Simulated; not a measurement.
# CoBa15O16, PBE +U: a self-consistent calculation at fixed positions

Program: an electronic-structure code (development build), plane waves with its own PAW datasets. The cell is a crystal's, with a point defect. It was generated, and needn't be a real material.

## Input

Lengths are in Å, energies in eV and positions fractional. Keys for the starting density, mixing and convergence are left out.

```yaml
crystal:
  lattice:
    - [-5.52306154, 5.52306154, 5.52306154]
    - [5.52306154, -5.52306154, 5.52306154]
    - [5.52306154, 5.52306154, -5.52306154]
  atoms:
    - { symbol: Co, position: [0.0, 0.0, 0.0], spin: 5.0 }
    - { symbol: Ba, position: [0.0, 0.25, 0.75] }
    - { symbol: Ba, position: [0.0, 0.5, 0.5] }
    - { symbol: Ba, position: [0.0, 0.75, 0.25] }
    - { symbol: Ba, position: [0.25, 0.0, 0.75] }
    - { symbol: Ba, position: [0.25, 0.25, 0.5] }
    - { symbol: Ba, position: [0.25, 0.5, 0.25] }
    - { symbol: Ba, position: [0.25, 0.75, 0.0] }
    - { symbol: Ba, position: [0.5, 0.0, 0.5] }
    - { symbol: Ba, position: [0.5, 0.25, 0.25] }
    - { symbol: Ba, position: [0.5, 0.5, 0.0] }
    - { symbol: Ba, position: [0.5, 0.75, 0.75] }
    - { symbol: Ba, position: [0.75, 0.0, 0.25] }
    - { symbol: Ba, position: [0.75, 0.25, 0.0] }
    - { symbol: Ba, position: [0.75, 0.5, 0.75] }
    - { symbol: Ba, position: [0.75, 0.75, 0.5] }
    - { symbol: O, position: [0.5, 0.5, 0.5] }
    - { symbol: O, position: [0.5, 0.75, 0.25] }
    - { symbol: O, position: [0.5, 0.0, 0.0] }
    - { symbol: O, position: [0.5, 0.25, 0.75] }
    - { symbol: O, position: [0.75, 0.5, 0.25] }
    - { symbol: O, position: [0.75, 0.75, 0.0] }
    - { symbol: O, position: [0.75, 0.0, 0.75] }
    - { symbol: O, position: [0.75, 0.25, 0.5] }
    - { symbol: O, position: [0.0, 0.5, 0.0] }
    - { symbol: O, position: [0.0, 0.75, 0.75] }
    - { symbol: O, position: [0.0, 0.0, 0.5] }
    - { symbol: O, position: [0.0, 0.25, 0.25] }
    - { symbol: O, position: [0.25, 0.5, 0.75] }
    - { symbol: O, position: [0.25, 0.75, 0.5] }
    - { symbol: O, position: [0.25, 0.0, 0.25] }
    - { symbol: O, position: [0.25, 0.25, 0.0] }
kpoints:
  mp_grid: { grid: [3, 3, 3], shift: [0.0, 0.0, 0.0] }
magnetization:
  spin_polarized: true
scf:
  occupations: { method: fermi_dirac }
hamiltonian:
  pseudopotentials: { kind: paw }
  xc: pbe
  hubbard:
    projectors: all-electron-ortho-atomic
    sites: [{ species: Co, l: d, u_eff: 4.58 }]
basis:
  ecutwfc: 420
total_charge: 2
```

## Result

- Free energy: -103498.6584 eV per cell, -3234.3331 eV per atom (its zero depends on the PAW datasets)
- Energy extrapolated to zero smearing: -103498.3762 eV per cell
- Valence electrons: 261
- k-points at the start of the run: 14 (the crystal's symmetry wasn't imposed)
- Spin: collinear

Electrons near each atom are the smooth valence density's integral over a sphere (radii in Å: Co 1.39, Ba 1.40, O 0.95). The spheres may overlap, only waves up to 11 Å⁻¹ are summed, and the values aren't ionic charges. The spin moments are the program's own, from other spheres that don't overlap.

| Atom | Electrons | Spin moment, μB |
|---|---|---|
| Co 1 | 15.35 | 2.80 |
| Ba 2 | 7.40 | 0.00 |
| Ba 3 | 7.41 | 0.00 |
| Ba 4 | 7.40 | 0.00 |
| Ba 5 | 7.40 | 0.00 |
| Ba 6 | 7.40 | 0.00 |
| Ba 7 | 7.40 | 0.00 |
| Ba 8 | 7.40 | 0.00 |
| Ba 9 | 7.41 | 0.00 |
| Ba 10 | 7.40 | 0.00 |
| Ba 11 | 7.41 | 0.00 |
| Ba 12 | 7.40 | 0.00 |
| Ba 13 | 7.40 | 0.00 |
| Ba 14 | 7.40 | 0.00 |
| Ba 15 | 7.40 | 0.00 |
| Ba 16 | 7.40 | 0.00 |
| O 17 | 5.55 | 0.00 |
| O 18 | 5.56 | 0.01 |
| O 19 | 5.55 | 0.00 |
| O 20 | 5.56 | 0.01 |
| O 21 | 5.56 | 0.01 |
| O 22 | 5.52 | 0.02 |
| O 23 | 5.52 | 0.02 |
| O 24 | 5.56 | 0.01 |
| O 25 | 5.55 | 0.00 |
| O 26 | 5.52 | 0.02 |
| O 27 | 5.55 | 0.00 |
| O 28 | 5.52 | 0.02 |
| O 29 | 5.56 | 0.01 |
| O 30 | 5.56 | 0.01 |
| O 31 | 5.52 | 0.02 |
| O 32 | 5.52 | 0.02 |

Eigenvalues of the Hubbard occupation matrices (spin up; spin down):

- Co 1 3d: 1.00 1.00 1.00 1.00 1.00; 0.02 0.09 0.09 1.00 1.00

Long-wave Fourier components of the smooth valence density, as its integral over the cell times exp(-iG·r), in electrons:

| h k l | d, Å | Re | Im |
|---|---|---|---|
| 0 0 1 | 7.811 | 7.70 | 0.00 |
| 0 1 0 | 7.811 | 7.71 | 0.00 |
| 0 1 -1 | 7.811 | 7.71 | 0.00 |
| 1 0 0 | 7.811 | 7.70 | 0.00 |
| 1 0 -1 | 7.811 | 7.70 | 0.00 |
| 1 -1 0 | 7.811 | 7.71 | 0.00 |
| 1 1 -1 | 5.523 | 8.08 | 0.00 |
| 1 -1 1 | 5.523 | 8.08 | 0.00 |
| 1 -1 -1 | 5.523 | 8.08 | 0.00 |
| 0 2 -1 | 4.510 | 8.47 | 0.00 |
| 1 0 1 | 4.510 | 8.46 | 0.00 |
| 1 1 0 | 4.510 | 8.47 | 0.00 |
| 0 1 1 | 4.510 | 8.47 | 0.00 |
| 0 1 -2 | 4.510 | 8.47 | 0.00 |

This state isn't known to be the ground state.
